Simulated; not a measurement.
# AgO2Co, a composed functional: a self-consistent calculation at fixed positions

Program: an electronic-structure code (development build), plane waves with its own PAW datasets. The cell is a known structure type with other elements put in, at an estimated volume. It was generated, and needn't be a real material.

## Input

Lengths are in Å, energies in eV and positions fractional. Keys for the starting density, mixing and convergence are left out.

```yaml
crystal:
  lattice:
    - [3.0126, 0.0, 0.0]
    - [-1.5063, 2.608991, 0.0]
    - [-1.5063, 0.86966, 6.142637]
  atoms:
    - { symbol: Ag, position: [0.0, 0.0, 0.0], spin: 0.0 }
    - { symbol: O, position: [0.1112, 0.8888, 0.3336], spin: 0.0 }
    - { symbol: O, position: [0.8888, 0.1112, 0.6664], spin: 0.0 }
    - { symbol: Co, position: [0.5, 0.5, 0.5], spin: 3.0 }
kpoints:
  mp_grid: { grid: [7, 7, 3], shift: [0, 0, 0] }
magnetization:
  spin_polarized: true
scf:
  occupations: { method: fermi_dirac }
hamiltonian:
  pseudopotentials: { kind: paw }
  xc:
    exchange: pbe
    correlation: pbe
    exx: { coeff: 0.253, omega: 0.288 }
basis:
  ecutwfc: 420
```

## Result

- Free energy: -13850.5548 eV per cell, -3462.6387 eV per atom (its zero depends on the PAW datasets)
- Energy extrapolated to zero smearing: -13850.5547 eV per cell
- Valence electrons: 48
- k-points at the start of the run: 44
- Spin: collinear
- Total spin moment of the cell: about 4.0 μB

Electrons near each atom are the smooth valence density's integral over a sphere (radii in Å: Ag 1.40, O 0.95, Co 1.39). The spheres may overlap, only waves up to 11 Å⁻¹ are summed, and the values aren't ionic charges. The spin moments are the program's own, from other spheres that don't overlap.

| Atom | Electrons | Spin moment, μB |
|---|---|---|
| Ag 1 | 18.17 | 0.04 |
| O 2 | 5.74 | 0.35 |
| O 3 | 5.74 | 0.35 |
| Co 4 | 16.73 | 3.10 |

Long-wave Fourier components of the smooth valence density, as its integral over the cell times exp(-iG·r), in electrons:

| h k l | d, Å | Re | Im |
|---|---|---|---|
| 0 0 1 | 6.143 | -4.06 | 0.00 |
| 0 0 2 | 3.071 | 20.7 | 0.00 |
| 0 1 0 | 2.583 | 5.95 | 0.00 |
| 1 0 0 | 2.583 | 5.95 | 0.00 |
| 1 -1 -1 | 2.583 | 5.95 | 0.00 |
| 0 1 1 | 2.510 | 23.4 | 0.00 |
| 1 0 -1 | 2.510 | 23.4 | 0.00 |
| 1 -1 0 | 2.510 | 23.4 | 0.00 |
| 0 1 -1 | 2.270 | 13.6 | 0.00 |
| 1 0 1 | 2.270 | 13.6 | 0.00 |
| 1 -1 -2 | 2.270 | 13.6 | 0.00 |
| 0 1 2 | 2.129 | -6.98 | 0.00 |
| 1 0 -2 | 2.129 | -6.98 | 0.00 |
| 1 -1 1 | 2.129 | -6.98 | 0.00 |

This state isn't known to be the ground state.
